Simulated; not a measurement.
# Ru3NPr, PBEsol: a self-consistent calculation at fixed positions

Program: an electronic-structure code (development build), plane waves with its own PAW datasets. The cell is a known structure type with other elements put in, at an estimated volume. It was generated, and needn't be a real material.

## Input

Lengths are in Å, energies in eV and positions fractional. Keys for the starting density, mixing and convergence are left out.

```yaml
crystal:
  lattice:
    - [3.928437, 0.0, 0.0]
    - [0.0, 3.928437, 0.0]
    - [0.0, 0.0, 4.976676]
  atoms:
    - { symbol: Ru, position: [0.0, 0.5, 0.5] }
    - { symbol: Ru, position: [0.5, 0.0, 0.5] }
    - { symbol: "N", position: [0.5, 0.5, 0.665] }
    - { symbol: Pr, position: [0.0, 0.0, 0.0] }
    - { symbol: Ru, position: [0.5, 0.5, 0.1076] }
kpoints:
  mp_grid: { grid: [5, 5, 4], shift: [0.0, 0.0, 0.0] }
magnetization:
  spin_polarized: false
scf:
  occupations: { method: gaussian, width: 0.1604 }
  lower_state_search: "off"
hamiltonian:
  pseudopotentials: { kind: paw }
  xc: pbesol
basis:
  ecutwfc: 420
```

## Result

- Free energy: -24669.2529 eV per cell, -4933.8506 eV per atom (its zero depends on the PAW datasets)
- Energy extrapolated to zero smearing: -24669.1936 eV per cell
- Valence electrons: 66
- k-points at the start of the run: 18
- Spin: not polarised

Electrons near each atom are the smooth valence density's integral over a sphere (radii in Å: Ru 1.40, N 1.02, Pr 1.40). The spheres may overlap, only waves up to 11 Å⁻¹ are summed, and the values aren't ionic charges.

| Atom | Electrons |
|---|---|
| Ru 1 | 15.25 |
| Ru 2 | 15.25 |
| N 3 | 4.82 |
| Pr 4 | 10.62 |
| Ru 5 | 15.28 |

Long-wave Fourier components of the smooth valence density, as its integral over the cell times exp(-iG·r), in electrons:

| h k l | d, Å | Re | Im |
|---|---|---|---|
| 0 0 1 | 4.977 | -8.91 | -4.65 |
| 0 1 0 | 3.928 | -7.86 | 0.00 |
| 1 0 0 | 3.928 | -7.86 | 0.00 |
| 0 1 1 | 3.083 | -0.33 | 3.29 |
| 0 1 -1 | 3.083 | -0.33 | -3.29 |
| 1 0 1 | 3.083 | -0.33 | 3.29 |
| 1 0 -1 | 3.083 | -0.33 | -3.29 |
| 1 1 0 | 2.778 | -0.94 | 0.00 |
| 1 -1 0 | 2.778 | -0.94 | 0.00 |
| 0 0 2 | 2.488 | 20.1 | -10.2 |
| 1 1 1 | 2.426 | 23.7 | -2.47 |
| 1 1 -1 | 2.426 | 23.7 | 2.47 |
| 1 -1 1 | 2.426 | 23.7 | -2.47 |
| 1 -1 -1 | 2.426 | 23.7 | 2.47 |

This state isn't known to be the ground state.
